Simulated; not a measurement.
# O3LaV, a composed functional: a self-consistent calculation at fixed positions

Program: an electronic-structure code (development build), plane waves with its own PAW datasets. The cell matches entry 4124856 of the Crystallography Open Database, at 0.985 times its volume per atom.

## Input

Lengths are in Å, energies in eV and positions fractional. Keys for the starting density, mixing and convergence are left out.

```yaml
crystal:
  lattice:
    - [3.890234, 0.0, 0.0]
    - [0.0, 3.890234, 0.0]
    - [0.0, 0.0, 3.890234]
  atoms:
    - { symbol: O, position: [0.5, 0.5, 0.0] }
    - { symbol: O, position: [0.0, 0.5, 0.5] }
    - { symbol: O, position: [0.5, 0.0, 0.5] }
    - { symbol: La, position: [0.0, 0.0, 0.0] }
    - { symbol: V, position: [0.5, 0.5, 0.5], spin: 2.0 }
kpoints:
  mp_grid: { grid: [5, 5, 5], shift: [0, 0, 0] }
magnetization:
  spin_polarized: true
scf:
  occupations: { method: fermi_dirac }
hamiltonian:
  pseudopotentials: { kind: paw }
  xc: { exchange: pbesol, correlation: pbesol, exx: { coeff: 0.208 } }
basis:
  ecutwfc: 420
```

## Result

- Free energy: -10770.5160 eV per cell, -2154.1032 eV per atom (its zero depends on the PAW datasets)
- Energy extrapolated to zero smearing: -10770.5144 eV per cell
- Valence electrons: 42
- k-points at the start of the run: 10
- Spin: collinear
- Total spin moment of the cell: about 2.0 μB

Electrons near each atom are the smooth valence density's integral over a sphere (radii in Å: O 0.95, La 1.40, V 1.40). The spheres may overlap, only waves up to 11 Å⁻¹ are summed, and the values aren't ionic charges. The spin moments are the program's own, from other spheres that don't overlap.

| Atom | Electrons | Spin moment, μB |
|---|---|---|
| O 1 | 5.77 | 0.02 |
| O 2 | 5.77 | 0.02 |
| O 3 | 5.77 | 0.02 |
| La 4 | 8.04 | 0.03 |
| V 5 | 13.42 | 1.44 |

Long-wave Fourier components of the smooth valence density, as the integral over the cell of the density times exp(-iG·r), in electrons:

| h k l | d, Å | Re | Im |
|---|---|---|---|
| 0 0 1 | 3.890 | -9.12 | 0.00 |
| 0 1 0 | 3.890 | -9.12 | 0.00 |
| 1 0 0 | 3.890 | -9.12 | 0.00 |
| 0 1 1 | 2.751 | 6.93 | 0.00 |
| 0 1 -1 | 2.751 | 6.81 | 0.00 |
| 1 0 1 | 2.751 | 6.81 | 0.00 |
| 1 0 -1 | 2.751 | 6.93 | 0.00 |
| 1 1 0 | 2.751 | 6.81 | 0.00 |
| 1 -1 0 | 2.751 | 6.93 | 0.00 |
| 1 1 1 | 2.246 | 6.22 | 0.00 |
| 1 1 -1 | 2.246 | 6.22 | 0.00 |
| 1 -1 1 | 2.246 | 6.22 | 0.00 |
| 1 -1 -1 | 2.246 | 6.12 | 0.00 |
| 0 0 2 | 1.945 | 15.5 | 0.00 |

This state isn't known to be the ground state. A hybrid can settle in a wrong state on a partly filled d or f shell, so these values are doubtful.
